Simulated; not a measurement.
# NbF6Li2, PBE: a self-consistent calculation at fixed positions

Program: an electronic-structure code (development build), plane waves with its own PAW datasets. The cell is strained, with displaced atoms. It was generated, and needn't be a real material.

## Input

Lengths are in Å, energies in eV and positions fractional. Keys for the starting density, mixing and convergence are left out.

```yaml
crystal:
  lattice:
    - [2.353388, 4.137618, -0.071627]
    - [-2.395624, 4.162003, -0.057974]
    - [-0.012701, -0.069606, 4.525111]
  atoms:
    - { symbol: Nb, position: [0.015149, 0.998431, 0.020494] }
    - { symbol: F, position: [0.318215, 0.65842, 0.232435] }
    - { symbol: F, position: [0.001414, 0.324493, 0.260182] }
    - { symbol: F, position: [0.687048, 0.986405, 0.2561] }
    - { symbol: F, position: [0.990055, 0.675799, 0.753222] }
    - { symbol: F, position: [0.673561, 0.339799, 0.760454] }
    - { symbol: F, position: [0.332104, 0.999957, 0.735473] }
    - { symbol: Li, position: [0.344981, 0.327365, 0.47772] }
    - { symbol: Li, position: [0.687561, 0.662385, 0.491676] }
kpoints:
  mp_grid: { grid: [5, 4, 4], shift: [0.0, 0.0, 0.0] }
magnetization:
  spin_polarized: false
scf:
  occupations: { method: fermi_dirac, width: 0.1499 }
  lower_state_search: "off"
hamiltonian:
  pseudopotentials: { kind: paw }
  xc: pbe
total_charge: -1
basis:
  ecutwfc: 420
```

## Result

- Free energy: -9811.1755 eV per cell, -1090.1306 eV per atom (its zero depends on the PAW datasets)
- Energy extrapolated to zero smearing: -9810.9135 eV per cell
- Valence electrons: 62
- k-points at the start of the run: 42
- Spin: not polarised

Electrons near each atom are the smooth valence density's integral over a sphere (radii in Å: Nb 1.40, F 0.96, Li 1.40). The spheres may overlap, only waves up to 11 Å⁻¹ are summed, and the values aren't ionic charges.

| Atom | Electrons |
|---|---|
| Nb 1 | 12.79 |
| F 2 | 6.89 |
| F 3 | 6.88 |
| F 4 | 6.84 |
| F 5 | 6.82 |
| F 6 | 6.80 |
| F 7 | 6.80 |
| Li 8 | 4.01 |
| Li 9 | 4.15 |

Long-wave Fourier components of the smooth valence density, as its integral over the cell times exp(-iG·r), in electrons:

| h k l | d, Å | Re | Im |
|---|---|---|---|
| 0 0 1 | 4.523 | 4.88 | -1.49 |
| 1 1 0 | 4.148 | 6.97 | -0.25 |
| 0 1 0 | 4.140 | 6.92 | 0.51 |
| 1 0 0 | 4.103 | 8.27 | -0.08 |
| 1 1 -1 | 3.106 | 9.04 | 1.08 |
| 1 0 -1 | 3.071 | 8.92 | 0.74 |
| 0 1 -1 | 3.070 | 7.97 | 1.43 |
| 0 1 1 | 3.038 | 7.32 | 0.02 |
| 1 1 1 | 3.011 | 11.5 | -1.04 |
| 1 0 1 | 3.009 | 7.58 | -2.39 |
| 1 2 0 | 2.401 | -7.77 | -1.01 |
| 2 1 0 | 2.379 | -5.15 | -1.52 |
| 1 -1 0 | 2.374 | -4.23 | -0.81 |
| 0 0 2 | 2.262 | -19.2 | -0.74 |

This state isn't known to be the ground state.
